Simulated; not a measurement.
# Sn3La3Ag3, r2SCAN: a self-consistent calculation at fixed positions

Program: an electronic-structure code (development build), plane waves with its own PAW datasets. The cell is a known structure type with other elements put in, at an estimated volume. It was generated, and needn't be a real material.

## Input

Lengths are in Å, energies in eV and positions fractional. Keys for the starting density, mixing and convergence are left out.

```yaml
crystal:
  lattice:
    - [7.678713, 0.0, 0.0]
    - [-3.839356, 6.649963, 0.0]
    - [0.0, 0.0, 4.506252]
  atoms:
    - { symbol: Sn, position: [0.0, 0.0, 0.0] }
    - { symbol: La, position: [0.58159, 0.0, 0.0] }
    - { symbol: La, position: [0.41841, 0.41841, 0.0] }
    - { symbol: La, position: [0.0, 0.58159, 0.0] }
    - { symbol: Sn, position: [0.3333, 0.6667, 0.5] }
    - { symbol: Sn, position: [0.6667, 0.3333, 0.5] }
    - { symbol: Ag, position: [0.25011, 0.0, 0.5] }
    - { symbol: Ag, position: [0.74989, 0.74989, 0.5] }
    - { symbol: Ag, position: [0.0, 0.25011, 0.5] }
kpoints:
  mp_grid: { grid: [3, 3, 4], shift: [0.0, 0.0, 0.5] }
magnetization:
  spin_polarized: false
scf:
  occupations: { method: cold, width: 0.1721 }
  lower_state_search: "off"
hamiltonian:
  pseudopotentials: { kind: paw }
  xc: r2scan
basis:
  ecutwfc: 500
```

## Result

- Free energy: -59727.6729 eV per cell, -6636.4081 eV per atom (its zero depends on the PAW datasets)
- Energy extrapolated to zero smearing: -59727.6729 eV per cell
- Valence electrons: 132
- k-points at the start of the run: 8
- Spin: not polarised

Electrons near each atom are the smooth valence density's integral over a sphere (radii in Å: Sn 1.40, La 1.40, Ag 1.40). The spheres may overlap, only waves up to 11 Å⁻¹ are summed, and the values aren't ionic charges.

| Atom | Electrons |
|---|---|
| Sn 1 | 12.37 |
| La 2 | 8.20 |
| La 3 | 8.21 |
| La 4 | 8.20 |
| Sn 5 | 12.49 |
| Sn 6 | 12.49 |
| Ag 7 | 18.07 |
| Ag 8 | 18.07 |
| Ag 9 | 18.07 |

Long-wave Fourier components of the smooth valence density, as the integral over the cell of the density times exp(-iG·r), in electrons:

| h k l | d, Å | Re | Im |
|---|---|---|---|
| 1 0 0 | 6.650 | 10.9 | 0.00 |
| 0 1 0 | 6.650 | 10.9 | 0.00 |
| 1 -1 0 | 6.650 | 10.9 | 0.00 |
| 0 0 1 | 4.506 | -37.9 | 0.00 |
| 1 1 0 | 3.839 | 8.14 | -19.0 |
| 1 -2 0 | 3.839 | 8.14 | -19.0 |
| 2 -1 0 | 3.839 | 8.14 | 19.0 |
| 1 0 1 | 3.730 | 0.92 | 0.00 |
| 1 0 -1 | 3.730 | 0.92 | 0.00 |
| 0 1 1 | 3.730 | 0.92 | 0.00 |
| 0 1 -1 | 3.730 | 0.92 | 0.00 |
| 1 -1 1 | 3.730 | 0.93 | 0.00 |
| 1 -1 -1 | 3.730 | 0.93 | 0.00 |
| 2 0 0 | 3.325 | -4.21 | 0.00 |

This state isn't known to be the ground state.
